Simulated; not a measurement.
# S4C2Pd3, PBE: a self-consistent calculation at fixed positions

Program: an electronic-structure code (development build), plane waves with its own PAW datasets. The cell is a known structure type with other elements put in, at an estimated volume. It was generated, and needn't be a real material.

## Input

Lengths are in Å, energies in eV and positions fractional. Keys for the starting density, mixing and convergence are left out.

```yaml
crystal:
  lattice:
    - [2.770555, 0.0, 4.68849]
    - [2.771659, -6.192615, 0.0]
    - [2.772763, 0.0, -4.68849]
  atoms:
    - { symbol: S, position: [0.557, 0.214, 0.22] }
    - { symbol: S, position: [0.229, 0.214, 0.566] }
    - { symbol: S, position: [0.443, 0.786, 0.78] }
    - { symbol: S, position: [0.771, 0.786, 0.434] }
    - { symbol: C, position: [0.163, 0.674, 0.163] }
    - { symbol: C, position: [0.837, 0.326, 0.837] }
    - { symbol: Pd, position: [0.5, 0.0, 0.5] }
    - { symbol: Pd, position: [0.0, 0.0, 0.5] }
    - { symbol: Pd, position: [0.5, 0.0, 0.0] }
kpoints:
  mp_grid: { grid: [4, 3, 4], shift: [0.0, 0.5, 0.0] }
magnetization:
  spin_polarized: false
scf:
  occupations: { method: gaussian, width: 0.0246 }
  lower_state_search: "off"
hamiltonian:
  pseudopotentials: { kind: paw }
  xc: pbe
basis:
  ecutwfc: 420
```

## Result

- Free energy: -25006.3916 eV per cell, -2778.4880 eV per atom (its zero depends on the PAW datasets)
- Energy extrapolated to zero smearing: -25006.3901 eV per cell
- Valence electrons: 86
- k-points at the start of the run: 26
- Spin: not polarised

Electrons near each atom are the smooth valence density's integral over a sphere (radii in Å: S 1.32, C 1.06, Pd 1.40). The spheres may overlap, only waves up to 11 Å⁻¹ are summed, and the values aren't ionic charges.

| Atom | Electrons |
|---|---|
| S 1 | 6.27 |
| S 2 | 6.27 |
| S 3 | 6.27 |
| S 4 | 6.27 |
| C 5 | 2.84 |
| C 6 | 2.84 |
| Pd 7 | 18.73 |
| Pd 8 | 18.61 |
| Pd 9 | 18.79 |

Long-wave Fourier components of the smooth valence density, as its integral over the cell times exp(-iG·r), in electrons:

| h k l | d, Å | Re | Im |
|---|---|---|---|
| 0 1 0 | 6.193 | 49.2 | 0.00 |
| 1 0 -1 | 4.689 | -17.5 | 0.00 |
| 0 0 1 | 4.453 | -17.4 | 0.00 |
| 0 1 1 | 4.453 | -17.4 | 0.00 |
| 1 0 0 | 4.452 | -18.0 | 0.00 |
| 1 1 0 | 4.452 | -18.0 | 0.00 |
| 1 1 -1 | 3.738 | -17.3 | 0.00 |
| 1 -1 -1 | 3.738 | -17.3 | 0.00 |
| 0 1 -1 | 3.122 | -14.0 | 0.00 |
| 0 2 1 | 3.122 | -14.0 | 0.00 |
| 1 2 0 | 3.122 | -13.8 | 0.00 |
| 1 -1 0 | 3.122 | -13.8 | 0.00 |
| 0 2 0 | 3.096 | 23.4 | 0.00 |
| 1 1 1 | 2.772 | 1.80 | 0.00 |

This state isn't known to be the ground state.
